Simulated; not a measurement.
# SnTl3, HSE06: a self-consistent calculation at fixed positions

Program: an electronic-structure code (development build), plane waves with its own PAW datasets. The cell is a known structure type with other elements put in, at an estimated volume. It was generated, and needn't be a real material.

## Input

Lengths are in Å, energies in eV and positions fractional. Keys for the starting density, mixing and convergence are left out.

```yaml
crystal:
  lattice:
    - [4.69496, 0.0, 0.0]
    - [0.0, 4.69496, 0.0]
    - [0.0, 0.0, 4.69496]
  atoms:
    - { symbol: Sn, position: [0.0, 0.0, 0.0] }
    - { symbol: Tl, position: [0.0, 0.5, 0.5] }
    - { symbol: Tl, position: [0.5, 0.0, 0.5] }
    - { symbol: Tl, position: [0.5, 0.5, 0.0] }
kpoints:
  mp_grid: { grid: [2, 2, 2], shift: [0, 0, 0] }
magnetization:
  spin_polarized: false
scf:
  occupations: { method: fermi_dirac, width: 0.0297 }
hamiltonian:
  pseudopotentials: { kind: paw }
  xc: hse06
basis:
  ecutwfc: 420
```

## Result

The hybrid ran on the mesh above. Its free energy and density were then corrected to a 4×4×4 mesh, by adding the change that a PBE run showed between the two meshes.

- Free energy: -40370.5291 eV per cell, -10092.6323 eV per atom (its zero depends on the PAW datasets)
- Valence electrons: 53
- k-points at the start of the run: 4
- Spin: not polarised

Electrons near each atom are the smooth valence density's integral over a sphere (radii in Å: Sn 1.40, Tl 1.40). The spheres may overlap, only waves up to 11 Å⁻¹ are summed, and the values aren't ionic charges.

| Atom | Electrons |
|---|---|
| Sn 1 | 12.13 |
| Tl 2 | 11.29 |
| Tl 3 | 11.29 |
| Tl 4 | 11.29 |

Long-wave Fourier components of the smooth valence density, as its integral over the cell times exp(-iG·r), in electrons:

| h k l | d, Å | Re | Im |
|---|---|---|---|
| 0 0 1 | 4.695 | 1.10 | 0.00 |
| 0 1 0 | 4.695 | 1.10 | 0.00 |
| 1 0 0 | 4.695 | 1.10 | 0.00 |
| 0 1 1 | 3.320 | 1.15 | 0.00 |
| 0 1 -1 | 3.320 | 1.15 | 0.00 |
| 1 0 1 | 3.320 | 1.15 | 0.00 |
| 1 0 -1 | 3.320 | 1.15 | 0.00 |
| 1 1 0 | 3.320 | 1.15 | 0.00 |
| 1 -1 0 | 3.320 | 1.15 | 0.00 |
| 1 1 1 | 2.711 | 25.8 | 0.00 |
| 1 1 -1 | 2.711 | 25.8 | 0.00 |
| 1 -1 1 | 2.711 | 25.8 | 0.00 |
| 1 -1 -1 | 2.711 | 25.8 | 0.00 |
| 0 0 2 | 2.348 | 21.4 | 0.00 |

This state isn't known to be the ground state.
